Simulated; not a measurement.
# F10Li4Tl2, BLYP: a self-consistent calculation at fixed positions

Program: an electronic-structure code (development build), plane waves with its own PAW datasets. The cell is a known structure type with other elements put in, at an estimated volume. It was generated, and needn't be a real material.

## Input

Lengths are in Å, energies in eV and positions fractional. Keys for the starting density, mixing and convergence are left out.

```yaml
crystal:
  lattice:
    - [0.0, 5.26602, 0.0]
    - [5.329876, -2.63301, 0.0]
    - [2.977674, 0.0, -7.300206]
  atoms:
    - { symbol: F, position: [0.2098, 0.0, 0.75] }
    - { symbol: F, position: [0.7902, 0.0, 0.25] }
    - { symbol: F, position: [0.0256, 0.3544, 0.8544] }
    - { symbol: F, position: [0.6712, 0.6456, 0.6456] }
    - { symbol: F, position: [0.9744, 0.6456, 0.1456] }
    - { symbol: F, position: [0.3288, 0.3544, 0.3544] }
    - { symbol: Li, position: [0.6477, 0.277, 0.7507] }
    - { symbol: Li, position: [0.3707, 0.723, 0.7493] }
    - { symbol: Li, position: [0.3523, 0.723, 0.2493] }
    - { symbol: Li, position: [0.6293, 0.277, 0.2507] }
    - { symbol: Tl, position: [0.0, 0.0, 0.0] }
    - { symbol: Tl, position: [0.0, 0.0, 0.5] }
    - { symbol: F, position: [0.3941, 0.1732, 0.0442] }
    - { symbol: F, position: [0.2209, 0.8268, 0.4558] }
    - { symbol: F, position: [0.6059, 0.8268, 0.9558] }
    - { symbol: F, position: [0.7791, 0.1732, 0.5442] }
kpoints:
  mp_grid: { grid: [4, 4, 3], shift: [0.0, 0.0, 0.5] }
magnetization:
  spin_polarized: false
scf:
  occupations: { method: fermi_dirac, width: 0.0261 }
  lower_state_search: "off"
hamiltonian:
  pseudopotentials: { kind: paw }
  xc: blyp
total_charge: 1
basis:
  ecutwfc: 420
```

## Result

- Free energy: -31881.7858 eV per cell, -1992.6116 eV per atom (its zero depends on the PAW datasets)
- Energy extrapolated to zero smearing: -31881.7602 eV per cell
- Valence electrons: 107
- k-points at the start of the run: 17
- Spin: not polarised

Electrons near each atom are the smooth valence density's integral over a sphere (radii in Å: F 0.96, Li 1.40, Tl 1.40). The spheres may overlap, only waves up to 11 Å⁻¹ are summed, and the values aren't ionic charges.

| Atom | Electrons |
|---|---|
| F 1 | 6.70 |
| F 2 | 6.70 |
| F 3 | 6.71 |
| F 4 | 6.71 |
| F 5 | 6.71 |
| F 6 | 6.71 |
| Li 7 | 2.82 |
| Li 8 | 2.82 |
| Li 9 | 2.82 |
| Li 10 | 2.82 |
| Tl 11 | 11.78 |
| Tl 12 | 11.78 |
| F 13 | 6.70 |
| F 14 | 6.70 |
| F 15 | 6.70 |
| F 16 | 6.70 |

Long-wave Fourier components of the smooth valence density, as its integral over the cell times exp(-iG·r), in electrons:

| h k l | d, Å | Re | Im |
|---|---|---|---|
| 0 1 0 | 4.935 | 27.0 | 0.00 |
| 1 0 0 | 4.646 | 15.1 | 0.00 |
| 1 -1 0 | 4.646 | 15.1 | 0.00 |
| 1 0 1 | 4.279 | -1.26 | 0.00 |
| 1 -1 -1 | 4.279 | 1.26 | 0.00 |
| 0 1 2 | 3.671 | 25.9 | 0.00 |
| 0 0 2 | 3.650 | 10.4 | 0.00 |
| 1 0 -1 | 3.638 | 0.29 | 0.00 |
| 1 -1 1 | 3.638 | -0.29 | 0.00 |
| 1 0 2 | 3.156 | 22.4 | 0.00 |
| 1 -1 -2 | 3.156 | 22.4 | 0.00 |
| 1 1 1 | 2.939 | 3.47 | 0.00 |
| 1 -2 -1 | 2.939 | -3.47 | 0.00 |
| 1 1 0 | 2.790 | 9.82 | 0.00 |

This state isn't known to be the ground state.
